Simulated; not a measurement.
# Ir4Lu4Ge4, r2SCAN: a self-consistent calculation at fixed positions

Program: an electronic-structure code (development build), plane waves with its own PAW datasets. The cell is a known structure type with other elements put in, at an estimated volume. It was generated, and needn't be a real material.

## Input

Lengths are in Å, energies in eV and positions fractional. Keys for the starting density, mixing and convergence are left out.

```yaml
crystal:
  lattice:
    - [6.662221, 0.0, 0.0]
    - [0.0, 4.142818, 0.0]
    - [0.0, 0.0, 7.450851]
  atoms:
    - { symbol: Ir, position: [0.34135, 0.25, 0.43765] }
    - { symbol: Ir, position: [0.15865, 0.75, 0.93765] }
    - { symbol: Ir, position: [0.84135, 0.25, 0.06235] }
    - { symbol: Ir, position: [0.65865, 0.75, 0.56235] }
    - { symbol: Lu, position: [0.99114, 0.25, 0.6864] }
    - { symbol: Lu, position: [0.50886, 0.75, 0.1864] }
    - { symbol: Lu, position: [0.49114, 0.25, 0.8136] }
    - { symbol: Lu, position: [0.00886, 0.75, 0.3136] }
    - { symbol: Ge, position: [0.206, 0.25, 0.1151] }
    - { symbol: Ge, position: [0.294, 0.75, 0.6151] }
    - { symbol: Ge, position: [0.706, 0.25, 0.3849] }
    - { symbol: Ge, position: [0.794, 0.75, 0.8849] }
kpoints:
  mp_grid: { grid: [3, 4, 3], shift: [0.5, 0.5, 0.5] }
magnetization:
  spin_polarized: false
scf:
  occupations: { method: gaussian, width: 0.1542 }
  lower_state_search: "off"
hamiltonian:
  pseudopotentials: { kind: paw }
  xc: r2scan
basis:
  ecutwfc: 500
```

## Result

- Free energy: -123993.3792 eV per cell, -10332.7816 eV per atom (its zero depends on the PAW datasets)
- Energy extrapolated to zero smearing: -123993.3523 eV per cell
- Valence electrons: 224
- k-points at the start of the run: 8
- Spin: not polarised

Electrons near each atom are the smooth valence density's integral over a sphere (radii in Å: Ir 1.40, Lu 1.40, Ge 1.40). The spheres may overlap, only waves up to 11 Å⁻¹ are summed, and the values aren't ionic charges.

| Atom | Electrons |
|---|---|
| Ir 1 | 16.27 |
| Ir 2 | 16.27 |
| Ir 3 | 16.27 |
| Ir 4 | 16.27 |
| Lu 5 | 22.97 |
| Lu 6 | 22.97 |
| Lu 7 | 22.97 |
| Lu 8 | 22.97 |
| Ge 9 | 13.53 |
| Ge 10 | 13.53 |
| Ge 11 | 13.53 |
| Ge 12 | 13.53 |

Long-wave Fourier components of the smooth valence density, as its integral over the cell times exp(-iG·r), in electrons:

| h k l | d, Å | Re | Im |
|---|---|---|---|
| 1 0 1 | 4.966 | 4.56 | 0.00 |
| 1 0 -1 | 4.966 | 4.56 | 0.00 |
| 0 0 2 | 3.725 | -14.4 | 0.00 |
| 0 1 1 | 3.621 | 23.6 | 0.00 |
| 0 1 -1 | 3.621 | -23.6 | 0.00 |
| 2 0 0 | 3.331 | 19.2 | 0.00 |
| 1 0 2 | 3.252 | -10.2 | 0.00 |
| 1 0 -2 | 3.252 | 10.2 | 0.00 |
| 1 1 1 | 3.181 | 2.51 | 0.00 |
| 1 1 -1 | 3.181 | 2.51 | 0.00 |
| 1 -1 1 | 3.181 | -2.51 | 0.00 |
| 1 -1 -1 | 3.181 | -2.51 | 0.00 |
| 2 0 1 | 3.041 | -6.58 | 0.00 |
| 2 0 -1 | 3.041 | 6.58 | 0.00 |

This state isn't known to be the ground state.
